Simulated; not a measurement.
# Bi2K2O12Li11, r2SCAN: a self-consistent calculation at fixed positions

Program: an electronic-structure code (development build), plane waves with its own PAW datasets. The cell is a crystal's, with a point defect. It was generated, and needn't be a real material.

## Input

Lengths are in Å, energies in eV and positions fractional. Keys for the starting density, mixing and convergence are left out.

```yaml
crystal:
  lattice:
    - [8.953821, 5.254812, 4.507543]
    - [-4.367191, 2.344198, 2.34687]
    - [-0.190406, -5.117952, 2.446558]
  atoms:
    - { symbol: Bi, position: [0.986197, 0.015166, 0.987222] }
    - { symbol: Bi, position: [0.486762, 0.987593, 0.928197] }
    - { symbol: K, position: [0.250752, 0.468102, 0.491502] }
    - { symbol: K, position: [0.739313, 0.475073, 0.51995] }
    - { symbol: O, position: [0.169662, 0.918853, 0.224485] }
    - { symbol: O, position: [0.640074, 0.951683, 0.309718] }
    - { symbol: O, position: [0.147374, 0.26325, 0.93033] }
    - { symbol: O, position: [0.657162, 0.262115, 0.914444] }
    - { symbol: O, position: [0.459869, 0.276808, 0.283257] }
    - { symbol: O, position: [0.988606, 0.310438, 0.325745] }
    - { symbol: O, position: [0.366511, 0.104111, 0.741711] }
    - { symbol: O, position: [0.835985, 0.10636, 0.682964] }
    - { symbol: O, position: [0.052966, 0.700839, 0.764635] }
    - { symbol: O, position: [0.549142, 0.711454, 0.730486] }
    - { symbol: O, position: [0.395721, 0.777191, 0.117857] }
    - { symbol: O, position: [0.878267, 0.675077, 0.062266] }
    - { symbol: Li, position: [0.33059, 0.37159, 0.066418] }
    - { symbol: Li, position: [0.837994, 0.343589, 0.98427] }
    - { symbol: Li, position: [0.99232, 0.645946, 0.351357] }
    - { symbol: Li, position: [0.497188, 0.650976, 0.318848] }
    - { symbol: Li, position: [0.168707, 0.991725, 0.662401] }
    - { symbol: Li, position: [0.676471, 0.988475, 0.625125] }
    - { symbol: Li, position: [0.169224, 0.657447, 0.999267] }
    - { symbol: Li, position: [0.680868, 0.658022, 0.047165] }
    - { symbol: Li, position: [0.01903, 0.38283, 0.70877] }
    - { symbol: Li, position: [0.488065, 0.39251, 0.666506] }
    - { symbol: Li, position: [0.326554, 0.025832, 0.327105] }
kpoints:
  mp_grid: { grid: [2, 4, 4], shift: [0.0, 0.0, 0.5] }
magnetization:
  spin_polarized: false
scf:
  occupations: { method: fermi_dirac, width: 0.0664 }
  lower_state_search: "off"
hamiltonian:
  pseudopotentials: { kind: paw }
  xc: r2scan
basis:
  ecutwfc: 500
```

## Result

- Free energy: -36993.8107 eV per cell, -1370.1411 eV per atom (its zero depends on the PAW datasets)
- Energy extrapolated to zero smearing: -36993.7531 eV per cell
- Valence electrons: 153
- k-points at the start of the run: 16
- Spin: not polarised

Electrons near each atom are the smooth valence density's integral over a sphere (radii in Å: Bi 1.40, K 1.40, O 0.95, Li 1.40). The spheres may overlap, only waves up to 11 Å⁻¹ are summed, and the values aren't ionic charges.

| Atom | Electrons |
|---|---|
| Bi 1 | 12.76 |
| Bi 2 | 13.38 |
| K 3 | 7.87 |
| K 4 | 7.86 |
| O 5 | 5.67 |
| O 6 | 5.55 |
| O 7 | 5.71 |
| O 8 | 5.64 |
| O 9 | 5.66 |
| O 10 | 5.58 |
| O 11 | 5.85 |
| O 12 | 5.59 |
| O 13 | 5.70 |
| O 14 | 5.72 |
| O 15 | 5.73 |
| O 16 | 5.69 |
| Li 17 | 3.64 |
| Li 18 | 4.31 |
| Li 19 | 3.73 |
| Li 20 | 4.05 |
| Li 21 | 3.07 |
| Li 22 | 4.93 |
| Li 23 | 4.59 |
| Li 24 | 2.92 |
| Li 25 | 4.39 |
| Li 26 | 4.27 |
| Li 27 | 4.61 |

Long-wave Fourier components of the smooth valence density, as its integral over the cell times exp(-iG·r), in electrons:

| h k l | d, Å | Re | Im |
|---|---|---|---|
| 1 0 0 | 10.292 | -3.28 | -3.15 |
| 1 0 -1 | 5.494 | 10.2 | -2.17 |
| 1 -1 0 | 5.315 | -6.41 | -1.13 |
| 0 0 1 | 5.265 | 20.4 | 6.67 |
| 2 0 0 | 5.146 | 19.0 | -1.18 |
| 0 1 0 | 5.105 | 14.5 | -5.02 |
| 2 0 -1 | 4.515 | 16.6 | 1.18 |
| 2 -1 0 | 4.415 | 9.98 | -5.30 |
| 0 1 -1 | 4.274 | 15.9 | 0.57 |
| 1 0 1 | 4.156 | -1.59 | -2.51 |
| 1 1 0 | 4.075 | -5.94 | -4.88 |
| 1 -1 1 | 3.947 | -1.86 | -7.64 |
| 1 1 -1 | 3.946 | 2.52 | -3.46 |
| 1 -1 -1 | 3.563 | 0.46 | -2.56 |

This state isn't known to be the ground state.
